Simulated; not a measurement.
# As2Cs2H4O8, PBE: a self-consistent calculation at fixed positions

Program: an electronic-structure code (development build), plane waves with its own PAW datasets. The cell is strained, with displaced atoms. It was generated, and needn't be a real material.

## Input

Lengths are in Å, energies in eV and positions fractional. Keys for the starting density, mixing and convergence are left out.

```yaml
crystal:
  lattice:
    - [0.049016, 5.497457, 4.090403]
    - [-0.239858, -5.58289, 4.210932]
    - [5.895901, 0.192526, -4.290294]
  atoms:
    - { symbol: As, position: [0.99372, 0.995726, 0.995544] }
    - { symbol: As, position: [0.74657, 0.260005, 0.501212] }
    - { symbol: Cs, position: [0.491252, 0.485573, 0.0096] }
    - { symbol: Cs, position: [0.221192, 0.730532, 0.494981] }
    - { symbol: H, position: [0.005603, 0.654306, 0.915282] }
    - { symbol: H, position: [0.736601, 0.088752, 0.076888] }
    - { symbol: H, position: [0.837519, 0.988208, 0.586067] }
    - { symbol: H, position: [0.401326, 0.25868, 0.414032] }
    - { symbol: O, position: [0.221501, 0.274791, 0.249717] }
    - { symbol: O, position: [0.022546, 0.986179, 0.760687] }
    - { symbol: O, position: [0.720907, 0.289963, 0.256298] }
    - { symbol: O, position: [0.014032, 0.47373, 0.743019] }
    - { symbol: O, position: [0.014491, 0.780106, 0.048733] }
    - { symbol: O, position: [0.71019, 0.951354, 0.928415] }
    - { symbol: O, position: [0.735526, 0.989398, 0.46117] }
    - { symbol: O, position: [0.537237, 0.276729, 0.55264] }
kpoints:
  mp_grid: { grid: [3, 3, 3], shift: [0.5, 0.5, 0.0] }
magnetization:
  spin_polarized: false
scf:
  occupations: { method: fermi_dirac }
  lower_state_search: "off"
hamiltonian:
  pseudopotentials: { kind: paw }
  xc: pbe
basis:
  ecutwfc: 420
```

## Result

- Free energy: -25657.6190 eV per cell, -1603.6012 eV per atom (its zero depends on the PAW datasets)
- Energy extrapolated to zero smearing: -25657.6190 eV per cell
- Valence electrons: 100
- k-points at the start of the run: 14
- Spin: not polarised

Electrons near each atom are the smooth valence density's integral over a sphere (radii in Å: As 1.40, Cs 1.40, H 0.66, O 0.95). The spheres may overlap, only waves up to 11 Å⁻¹ are summed, and the values aren't ionic charges.

| Atom | Electrons |
|---|---|
| As 1 | 15.96 |
| As 2 | 16.31 |
| Cs 3 | 6.69 |
| Cs 4 | 6.69 |
| H 5 | 1.08 |
| H 6 | 0.93 |
| H 7 | 1.11 |
| H 8 | 0.87 |
| O 9 | 5.66 |
| O 10 | 5.68 |
| O 11 | 5.61 |
| O 12 | 5.75 |
| O 13 | 5.92 |
| O 14 | 5.87 |
| O 15 | 5.92 |
| O 16 | 5.97 |

Long-wave Fourier components of the smooth valence density, as its integral over the cell times exp(-iG·r), in electrons:

| h k l | d, Å | Re | Im |
|---|---|---|---|
| 0 1 -1 | 5.978 | 18.2 | 15.7 |
| 0 0 1 | 5.790 | -0.44 | 1.11 |
| 1 0 -1 | 5.734 | 17.1 | -17.5 |
| 1 0 0 | 5.703 | 17.3 | 18.2 |
| 0 1 0 | 5.634 | 14.7 | -16.7 |
| 1 -1 0 | 5.534 | 0.67 | -1.79 |
| 1 1 -1 | 4.147 | -1.26 | 0.52 |
| 1 -1 1 | 4.107 | 31.7 | 0.48 |
| 1 -1 -1 | 3.902 | 33.8 | 0.95 |
| 0 1 -2 | 3.448 | 17.1 | -2.38 |
| 1 1 -2 | 3.447 | 28.7 | 21.8 |
| 0 2 -1 | 3.350 | 26.6 | -17.4 |
| 1 0 -2 | 3.338 | 1.21 | 16.0 |
| 1 0 1 | 3.320 | 14.7 | -1.01 |

This state isn't known to be the ground state.
